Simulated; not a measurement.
# Na2N4P2, PBE: a self-consistent calculation at fixed positions

Program: an electronic-structure code (development build), plane waves with its own PAW datasets. The cell is disordered. It was generated, and needn't be a real material. It carries a charge of -2 e.

## Input

Lengths are in Å, energies in eV and positions fractional. Keys for the starting density, mixing and convergence are left out.

```yaml
crystal:
  lattice:
    - [3.912185, 0.019722, 0.06566]
    - [-0.485178, 4.351974, 0.472747]
    - [0.603878, 1.032974, 5.564137]
  atoms:
    - { symbol: Na, position: [0.623775, 0.536756, 0.86382] }
    - { symbol: Na, position: [0.258298, 0.977568, 0.531724] }
    - { symbol: "N", position: [0.073068, 0.475879, 0.100643] }
    - { symbol: "N", position: [0.10181, 0.280911, 0.796081] }
    - { symbol: "N", position: [0.248948, 0.529847, 0.35656] }
    - { symbol: "N", position: [0.822385, 0.281113, 0.390435] }
    - { symbol: P, position: [0.739481, 0.733074, 0.317584] }
    - { symbol: P, position: [0.241167, 0.978457, 0.080964] }
kpoints:
  mp_grid: { grid: [5, 4, 4], shift: [0.5, 0.0, 0.0] }
magnetization:
  spin_polarized: false
scf:
  occupations: { method: fermi_dirac }
  lower_state_search: "off"
hamiltonian:
  pseudopotentials: { kind: paw }
  xc: pbe
total_charge: -2
basis:
  ecutwfc: 420
```

## Result

- Free energy: -5992.0513 eV per cell, -749.0064 eV per atom (its zero depends on the PAW datasets)
- Energy extrapolated to zero smearing: -5991.9988 eV per cell
- Valence electrons: 50
- k-points at the start of the run: 42
- Spin: not polarised

Electrons near each atom are the smooth valence density's integral over a sphere (radii in Å: Na 1.40, N 1.02, P 1.39). The spheres may overlap, only waves up to 11 Å⁻¹ are summed, and the values aren't ionic charges.

| Atom | Electrons |
|---|---|
| Na 1 | 8.72 |
| Na 2 | 8.82 |
| N 3 | 4.78 |
| N 4 | 4.75 |
| N 5 | 4.88 |
| N 6 | 4.78 |
| P 7 | 5.23 |
| P 8 | 5.13 |

Long-wave Fourier components of the smooth valence density, as the integral over the cell of the density times exp(-iG·r), in electrons:

| h k l | d, Å | Re | Im |
|---|---|---|---|
| 0 0 1 | 5.407 | -2.29 | -2.01 |
| 0 1 0 | 4.194 | -6.78 | -2.02 |
| 0 1 1 | 3.905 | -6.80 | 0.16 |
| 1 0 0 | 3.843 | 2.79 | -6.69 |
| 1 0 1 | 3.397 | -1.47 | 1.32 |
| 1 -1 0 | 3.060 | 1.03 | -2.61 |
| 0 1 -1 | 2.929 | -11.1 | 0.60 |
| 1 0 -1 | 2.921 | 0.48 | 8.77 |
| 1 -1 -1 | 2.766 | 0.92 | -5.25 |
| 1 1 1 | 2.713 | 5.46 | 2.51 |
| 0 0 2 | 2.703 | 3.19 | 8.50 |
| 1 1 0 | 2.650 | 0.75 | -12.9 |
| 0 1 2 | 2.647 | 9.03 | -8.85 |
| 1 -1 1 | 2.571 | 8.88 | 9.96 |

This state isn't known to be the ground state.
